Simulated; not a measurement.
# S4GeHgCu2, PBE: a self-consistent calculation at fixed positions

Program: an electronic-structure code (development build), plane waves with its own PAW datasets. The cell matches entry 1532032 of the Crystallography Open Database, at 0.980 times its volume per atom.

## Input

Lengths are in Å, energies in eV and positions fractional. Keys for the starting density, mixing and convergence are left out.

```yaml
crystal:
  lattice:
    - [0.0, 5.451213, 0.0]
    - [5.451213, 0.0, 0.0]
    - [2.725607, 2.725607, -5.236485]
  atoms:
    - { symbol: S, position: [0.4, 0.4, 0.7358] }
    - { symbol: S, position: [0.6, 0.1358, 0.2642] }
    - { symbol: S, position: [0.8642, 0.8642, 0.7358] }
    - { symbol: S, position: [0.1358, 0.6, 0.2642] }
    - { symbol: Ge, position: [0.5, 0.5, 0.0] }
    - { symbol: Hg, position: [0.0, 0.0, 0.0] }
    - { symbol: Cu, position: [0.75, 0.25, 0.5] }
    - { symbol: Cu, position: [0.25, 0.75, 0.5] }
kpoints:
  mp_grid: { grid: [4, 4, 4], shift: [0.0, 0.0, 0.0] }
magnetization:
  spin_polarized: false
scf:
  occupations: { method: fermi_dirac }
  lower_state_search: "off"
hamiltonian:
  pseudopotentials: { kind: paw }
  xc: pbe
basis:
  ecutwfc: 420
```

## Result

- Free energy: -34969.2003 eV per cell, -4371.1500 eV per atom (its zero depends on the PAW datasets)
- Energy extrapolated to zero smearing: -34969.1943 eV per cell
- Valence electrons: 96
- k-points at the start of the run: 13
- Spin: not polarised

Electrons near each atom are the smooth valence density's integral over a sphere (radii in Å: S 1.32, Ge 1.40, Hg 1.40, Cu 1.40). The spheres may overlap, only waves up to 11 Å⁻¹ are summed, and the values aren't ionic charges.

| Atom | Electrons |
|---|---|
| S 1 | 5.48 |
| S 2 | 5.48 |
| S 3 | 5.48 |
| S 4 | 5.48 |
| Ge 5 | 13.29 |
| Hg 6 | 18.74 |
| Cu 7 | 18.82 |
| Cu 8 | 18.82 |

Long-wave Fourier components of the smooth valence density, as its integral over the cell times exp(-iG·r), in electrons:

| h k l | d, Å | Re | Im |
|---|---|---|---|
| 0 0 1 | 5.237 | -7.25 | 0.00 |
| 0 1 0 | 4.835 | 3.34 | 0.00 |
| 1 0 0 | 4.835 | 3.34 | 0.00 |
| 0 1 1 | 4.835 | 3.34 | 0.00 |
| 1 0 1 | 4.835 | 3.34 | 0.00 |
| 1 -1 0 | 3.855 | -6.35 | 0.00 |
| 1 1 1 | 3.855 | -6.35 | 0.00 |
| 1 -1 1 | 3.104 | 52.1 | 10.9 |
| 1 -1 -1 | 3.104 | 52.1 | -10.9 |
| 1 1 0 | 3.104 | 52.1 | 10.9 |
| 1 1 2 | 3.104 | 52.1 | -10.9 |
| 0 1 2 | 2.940 | 3.77 | 0.00 |
| 0 1 -1 | 2.940 | 3.77 | 0.00 |
| 1 0 2 | 2.940 | 3.77 | 0.00 |

This state isn't known to be the ground state.
